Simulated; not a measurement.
# GaNi, PBE: a self-consistent calculation at fixed positions

Program: an electronic-structure code (development build), plane waves with its own PAW datasets. The cell is a known structure type with other elements put in, then strained and with its atoms displaced. It was generated, and needn't be a real material.

## Input

Lengths are in Å, energies in eV and positions fractional. Keys for the starting density, mixing and convergence are left out.

```yaml
crystal:
  lattice:
    - [-0.065695, 2.410387, 2.510461]
    - [2.282855, -0.042017, 2.486783]
    - [2.27511, 2.378964, -0.034272]
  atoms:
    - { symbol: Ga, position: [0.492367, 0.487602, 0.504836] }
    - { symbol: Ni, position: [0.985, 0.028717, 0.991905] }
kpoints:
  mp_grid: { grid: [6, 6, 6], shift: [0.5, 0.0, 0.5] }
magnetization:
  spin_polarized: false
scf:
  occupations: { method: fermi_dirac }
  lower_state_search: "off"
hamiltonian:
  pseudopotentials: { kind: paw }
  xc: pbe
basis:
  ecutwfc: 420
```

## Result

- Free energy: -9622.6517 eV per cell, -4811.3259 eV per atom (its zero depends on the PAW datasets)
- Energy extrapolated to zero smearing: -9622.6376 eV per cell
- Valence electrons: 31
- k-points at the start of the run: 108
- Spin: not polarised

Electrons near each atom are the smooth valence density's integral over a sphere (radii in Å: Ga 1.40, Ni 1.38). The spheres may overlap, only waves up to 11 Å⁻¹ are summed, and the values aren't ionic charges.

| Atom | Electrons |
|---|---|
| Ga 1 | 12.30 |
| Ni 2 | 17.79 |

Long-wave Fourier components of the smooth valence density, as its integral over the cell times exp(-iG·r), in electrons:

| h k l | d, Å | Re | Im |
|---|---|---|---|
| 1 0 0 | 2.831 | 4.42 | 0.84 |
| 0 1 0 | 2.794 | 4.25 | -3.07 |
| 0 0 1 | 2.779 | 4.42 | 0.94 |
| 1 1 1 | 2.727 | 4.42 | -1.29 |
| 1 1 0 | 2.515 | 20.4 | -0.05 |
| 1 0 1 | 2.415 | 19.8 | 1.88 |
| 0 1 1 | 2.311 | 19.2 | -1.15 |
| 0 1 -1 | 1.746 | 15.2 | -1.46 |
| 2 1 1 | 1.738 | 15.3 | 1.43 |
| 1 0 -1 | 1.722 | 15.2 | 0.87 |
| 1 -1 0 | 1.696 | 14.7 | 2.27 |
| 1 2 1 | 1.681 | 14.6 | -0.88 |
| 1 1 2 | 1.644 | 14.6 | 0.52 |
| 2 1 0 | 1.512 | 2.58 | -0.85 |

This state isn't known to be the ground state.
